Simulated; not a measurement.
# La2OsSc6, r2SCAN: a self-consistent calculation at fixed positions

Program: an electronic-structure code (development build), plane waves with its own PAW datasets. The cell is a known structure type with other elements put in, at an estimated volume. It was generated, and needn't be a real material.

## Input

Lengths are in Å, energies in eV and positions fractional. Keys for the starting density, mixing and convergence are left out.

```yaml
crystal:
  lattice:
    - [7.68652, 0.0, 0.0]
    - [-3.84326, 6.656726, 0.0]
    - [0.0, 0.0, 3.894154]
  atoms:
    - { symbol: La, position: [0.3333, 0.6667, 0.0] }
    - { symbol: La, position: [0.6667, 0.3333, 0.0] }
    - { symbol: Os, position: [0.0, 0.0, 0.5] }
    - { symbol: Sc, position: [0.6126, 0.0, 0.5] }
    - { symbol: Sc, position: [0.3874, 0.3874, 0.5] }
    - { symbol: Sc, position: [0.0, 0.6126, 0.5] }
    - { symbol: Sc, position: [0.2386, 0.0, 0.0] }
    - { symbol: Sc, position: [0.7614, 0.7614, 0.0] }
    - { symbol: Sc, position: [0.0, 0.2386, 0.0] }
kpoints:
  mp_grid: { grid: [3, 3, 5], shift: [0.0, 0.0, 0.0] }
magnetization:
  spin_polarized: false
scf:
  occupations: { method: tetrahedron }
  lower_state_search: "off"
hamiltonian:
  pseudopotentials: { kind: paw }
  xc: r2scan
basis:
  ecutwfc: 500
```

## Result

- Free energy: -36769.0602 eV per cell, -4085.4511 eV per atom (its zero depends on the PAW datasets)
- Valence electrons: 104
- k-points at the start of the run: 12
- Spin: not polarised

Electrons near each atom are the smooth valence density's integral over a sphere (radii in Å: La 1.40, Os 1.40, Sc 1.40). The spheres may overlap, only waves up to 11 Å⁻¹ are summed, and the values aren't ionic charges.

| Atom | Electrons |
|---|---|
| La 1 | 8.58 |
| La 2 | 8.58 |
| Os 3 | 15.07 |
| Sc 4 | 9.58 |
| Sc 5 | 9.58 |
| Sc 6 | 9.58 |
| Sc 7 | 9.72 |
| Sc 8 | 9.72 |
| Sc 9 | 9.72 |

Long-wave Fourier components of the smooth valence density, as its integral over the cell times exp(-iG·r), in electrons:

| h k l | d, Å | Re | Im |
|---|---|---|---|
| 0 1 0 | 6.657 | 11.5 | 0.00 |
| 1 0 0 | 6.657 | 11.5 | 0.00 |
| 1 -1 0 | 6.657 | 11.5 | 0.00 |
| 0 0 1 | 3.894 | 0.21 | 0.00 |
| 1 1 0 | 3.843 | 6.01 | 3.28 |
| 1 -2 0 | 3.843 | 6.01 | 3.28 |
| 2 -1 0 | 3.843 | 6.01 | -3.28 |
| 0 1 1 | 3.361 | -3.47 | 0.00 |
| 0 1 -1 | 3.361 | -3.47 | 0.00 |
| 1 0 1 | 3.361 | -3.47 | 0.00 |
| 1 0 -1 | 3.361 | -3.47 | 0.00 |
| 1 -1 1 | 3.361 | -3.48 | 0.00 |
| 1 -1 -1 | 3.361 | -3.48 | 0.00 |
| 0 2 0 | 3.328 | 7.69 | 0.00 |

This state isn't known to be the ground state.
